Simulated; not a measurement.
# MnO6CoSr2, PBE: a self-consistent calculation at fixed positions

Program: an electronic-structure code (development build), plane waves with its own PAW datasets. The cell is a known structure type with other elements put in, at an estimated volume. It was generated, and needn't be a real material.

## Input

Lengths are in Å, energies in eV and positions fractional. Keys for the starting density, mixing and convergence are left out.

```yaml
crystal:
  lattice:
    - [0.0, 3.90819844, 3.90819844]
    - [3.90819844, 0.0, 3.90819844]
    - [3.90819844, 3.90819844, 0.0]
  atoms:
    - { symbol: Mn, position: [0.0, 0.0, 0.0], spin: 4.5 }
    - { symbol: O, position: [0.75, 0.25, 0.25] }
    - { symbol: O, position: [0.25, 0.75, 0.25] }
    - { symbol: O, position: [0.25, 0.75, 0.75] }
    - { symbol: O, position: [0.75, 0.25, 0.75] }
    - { symbol: O, position: [0.25, 0.25, 0.75] }
    - { symbol: O, position: [0.75, 0.75, 0.25] }
    - { symbol: Co, position: [0.5, 0.5, 0.5], spin: 3.0 }
    - { symbol: Sr, position: [0.25, 0.25, 0.25] }
    - { symbol: Sr, position: [0.75, 0.75, 0.75] }
kpoints:
  mp_grid: { grid: [4, 4, 4], shift: [0.0, 0.0, 0.0] }
magnetization:
  spin_polarized: true
scf:
  occupations: { method: fermi_dirac, width: 0.1153 }
hamiltonian:
  pseudopotentials: { kind: paw }
  xc: pbe
basis:
  ecutwfc: 420
```

## Result

- Free energy: -19522.7144 eV per cell, -1952.2714 eV per atom (its zero depends on the PAW datasets)
- Energy extrapolated to zero smearing: -19522.5665 eV per cell
- Valence electrons: 88
- k-points at the start of the run: 8
- Spin: collinear
- Total spin moment of the cell: about 6.2 μB

Electrons near each atom are the smooth valence density's integral over a sphere (radii in Å: Mn 1.40, O 0.95, Co 1.39, Sr 1.40). The spheres may overlap, only waves up to 11 Å⁻¹ are summed, and the values aren't ionic charges. The spin moments are the program's own, from other spheres that don't overlap.

| Atom | Electrons | Spin moment, μB |
|---|---|---|
| Mn 1 | 15.31 | 2.54 |
| O 2 | 5.63 | 0.15 |
| O 3 | 5.63 | 0.15 |
| O 4 | 5.63 | 0.15 |
| O 5 | 5.63 | 0.15 |
| O 6 | 5.63 | 0.15 |
| O 7 | 5.63 | 0.15 |
| Co 8 | 17.29 | 2.17 |
| Sr 9 | 8.04 | 0.01 |
| Sr 10 | 8.04 | 0.01 |

Long-wave Fourier components of the smooth valence density, as its integral over the cell times exp(-iG·r), in electrons:

| h k l | d, Å | Re | Im |
|---|---|---|---|
| 0 0 1 | 4.513 | -2.11 | 0.00 |
| 0 1 0 | 4.513 | -2.11 | 0.00 |
| 1 0 0 | 4.513 | -2.11 | 0.00 |
| 1 1 1 | 4.513 | -2.11 | 0.00 |
| 0 1 1 | 3.908 | 23.5 | 0.00 |
| 1 0 1 | 3.908 | 23.5 | 0.00 |
| 1 1 0 | 3.908 | 23.5 | 0.00 |
| 0 1 -1 | 2.764 | 21.3 | 0.00 |
| 1 0 -1 | 2.764 | 21.3 | 0.00 |
| 1 1 2 | 2.764 | 21.3 | 0.00 |
| 1 2 1 | 2.764 | 21.3 | 0.00 |
| 1 -1 0 | 2.764 | 21.3 | 0.00 |
| 2 1 1 | 2.764 | 21.3 | 0.00 |
| 0 1 2 | 2.357 | -2.10 | 0.00 |

This state isn't known to be the ground state.
